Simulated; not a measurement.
# PrF6Ni, r2SCAN +U: a self-consistent calculation at fixed positions

Program: an electronic-structure code (development build), plane waves with its own PAW datasets. The cell is a known structure type with other elements put in, at an estimated volume. It was generated, and needn't be a real material.

## Input

Lengths are in Å, energies in eV and positions fractional. Keys for the starting density, mixing and convergence are left out.

```yaml
crystal:
  lattice:
    - [2.91308058, 1.68186349, 4.75703921]
    - [-2.91308058, 1.68186349, 4.75703921]
    - [-2.91308058, -5.04560155, 0.0]
  atoms:
    - { symbol: Pr, position: [0.0, 0.5, 0.5] }
    - { symbol: F, position: [0.468, 0.724, 0.234] }
    - { symbol: F, position: [0.958, 0.234, 0.724] }
    - { symbol: F, position: [0.958, 0.234, 0.234] }
    - { symbol: F, position: [0.532, 0.276, 0.766] }
    - { symbol: F, position: [0.042, 0.766, 0.766] }
    - { symbol: F, position: [0.042, 0.766, 0.276] }
    - { symbol: Ni, position: [0.0, 0.0, 0.0] }
kpoints:
  mp_grid: { grid: [5, 4, 4], shift: [0.0, 0.0, 0.0] }
magnetization:
  spin_polarized: true
scf:
  occupations: { method: fermi_dirac }
hamiltonian:
  pseudopotentials: { kind: paw }
  xc: r2scan
  hubbard: { projectors: atomic, sites: [{ species: Ni, l: d, u_eff: 4.85 }] }
basis:
  ecutwfc: 500
```

## Result

- Free energy: -17659.1536 eV per cell, -2207.3942 eV per atom (its zero depends on the PAW datasets)
- Energy extrapolated to zero smearing: -17659.1528 eV per cell
- Valence electrons: 73
- k-points at the start of the run: 42
- Spin: collinear
- Total spin moment of the cell: about 3.0 μB

Electrons near each atom are the smooth valence density's integral over a sphere (radii in Å: Pr 1.40, F 0.96, Ni 1.38). The spheres may overlap, only waves up to 11 Å⁻¹ are summed, and the values aren't ionic charges. The spin moments are the program's own, from other spheres that don't overlap.

| Atom | Electrons | Spin moment, μB |
|---|---|---|
| Pr 1 | 10.38 | 1.25 |
| F 2 | 6.74 | -0.02 |
| F 3 | 6.74 | -0.02 |
| F 4 | 6.74 | -0.02 |
| F 5 | 6.74 | -0.02 |
| F 6 | 6.74 | -0.02 |
| F 7 | 6.74 | -0.02 |
| Ni 8 | 17.89 | 1.70 |

Eigenvalues of the Hubbard occupation matrices (spin up; spin down):

- Ni 8 3d: 0.98 0.98 1.00 1.00 1.00; 0.15 0.15 1.00 1.00 1.00

Long-wave Fourier components of the smooth valence density, as its integral over the cell times exp(-iG·r), in electrons:

| h k l | d, Å | Re | Im |
|---|---|---|---|
| 0 0 1 | 4.757 | 7.38 | 0.00 |
| 0 1 0 | 4.757 | 7.38 | 0.00 |
| 1 0 -1 | 4.757 | 7.38 | 0.00 |
| 1 1 0 | 4.757 | 20.8 | 0.00 |
| 1 1 -1 | 4.120 | 34.5 | 0.00 |
| 0 1 1 | 4.120 | 34.5 | 0.00 |
| 1 0 0 | 4.120 | 34.5 | 0.00 |
| 1 0 -2 | 2.913 | 7.64 | 0.00 |
| 0 1 -1 | 2.913 | 7.64 | 0.00 |
| 1 -1 -1 | 2.913 | 7.64 | 0.00 |
| 1 1 1 | 2.913 | 8.33 | 0.00 |
| 1 2 0 | 2.913 | 8.33 | 0.00 |
| 2 1 -1 | 2.913 | 8.33 | 0.00 |
| 1 1 -2 | 2.484 | 4.59 | 0.00 |

This state isn't known to be the ground state. An open f shell has many self-consistent states, and a run often ends in a higher one.
